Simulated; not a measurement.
# C7Sc6Ir2, r2SCAN: a self-consistent calculation at fixed positions

Program: an electronic-structure code (development build), plane waves with its own PAW datasets. The cell is a crystal's, with a point defect. It was generated, and needn't be a real material.

## Input

Lengths are in Å, energies in eV and positions fractional. Keys for the starting density, mixing and convergence are left out.

```yaml
crystal:
  lattice:
    - [5.710761, 0.049356, 0.004615]
    - [2.801433, -6.126503, 0.00164]
    - [1.507214, 0.012476, -5.294497]
  atoms:
    - { symbol: C, position: [0.262325, 0.28098, 0.89527] }
    - { symbol: C, position: [0.434887, 0.242085, 0.072775] }
    - { symbol: C, position: [0.70423, 0.736866, 0.105883] }
    - { symbol: C, position: [0.536907, 0.759212, 0.944886] }
    - { symbol: C, position: [0.21724, 0.734234, 0.557953] }
    - { symbol: C, position: [0.941731, 0.264367, 0.593413] }
    - { symbol: C, position: [0.805498, 0.247992, 0.398577] }
    - { symbol: Sc, position: [0.182401, 0.633241, 0.003437] }
    - { symbol: Sc, position: [0.80177, 0.39616, 0.020721] }
    - { symbol: Sc, position: [0.301243, 0.380467, 0.507981] }
    - { symbol: Sc, position: [0.696039, 0.622845, 0.481203] }
    - { symbol: Sc, position: [0.751204, 0.998625, 0.776652] }
    - { symbol: Sc, position: [0.234109, 0.023089, 0.241482] }
    - { symbol: Ir, position: [0.269376, 0.999709, 0.734882] }
    - { symbol: Ir, position: [0.718949, 0.011399, 0.26675] }
kpoints:
  mp_grid: { grid: [4, 3, 4], shift: [0.0, 0.5, 0.0] }
magnetization:
  spin_polarized: false
scf:
  occupations: { method: cold, width: 0.1858 }
  lower_state_search: "off"
hamiltonian:
  pseudopotentials: { kind: paw }
  xc: r2scan
basis:
  ecutwfc: 500
```

## Result

- Free energy: -38508.8949 eV per cell, -2567.2597 eV per atom (its zero depends on the PAW datasets)
- Energy extrapolated to zero smearing: -38508.8894 eV per cell
- Valence electrons: 128
- k-points at the start of the run: 26
- Spin: not polarised

Electrons near each atom are the smooth valence density's integral over a sphere (radii in Å: C 1.06, Sc 1.40, Ir 1.40). The spheres may overlap, only waves up to 11 Å⁻¹ are summed, and the values aren't ionic charges.

| Atom | Electrons |
|---|---|
| C 1 | 4.13 |
| C 2 | 4.08 |
| C 3 | 4.27 |
| C 4 | 4.17 |
| C 5 | 3.60 |
| C 6 | 3.99 |
| C 7 | 4.12 |
| Sc 8 | 9.68 |
| Sc 9 | 9.92 |
| Sc 10 | 9.89 |
| Sc 11 | 9.86 |
| Sc 12 | 9.86 |
| Sc 13 | 10.02 |
| Ir 14 | 16.28 |
| Ir 15 | 16.34 |

Long-wave Fourier components of the smooth valence density, as its integral over the cell times exp(-iG·r), in electrons:

| h k l | d, Å | Re | Im |
|---|---|---|---|
| 0 1 0 | 6.151 | 19.8 | -4.34 |
| 0 0 1 | 5.296 | 1.92 | -1.33 |
| 1 0 0 | 5.048 | -5.32 | 0.51 |
| 1 1 0 | 4.985 | -6.13 | -4.10 |
| 1 0 1 | 4.220 | 18.2 | 2.12 |
| 1 1 1 | 4.184 | 9.35 | 2.61 |
| 0 1 1 | 4.013 | -2.39 | 3.93 |
| 0 1 -1 | 4.013 | 0.79 | 2.51 |
| 1 -1 0 | 3.313 | -2.08 | 2.35 |
| 1 0 -1 | 3.267 | -12.4 | -1.32 |
| 1 2 0 | 3.260 | -0.16 | 1.70 |
| 1 1 -1 | 3.250 | -6.87 | 1.81 |
| 0 2 0 | 3.075 | 18.0 | -2.82 |
| 1 -1 1 | 3.042 | -8.52 | -2.72 |

This state isn't known to be the ground state.
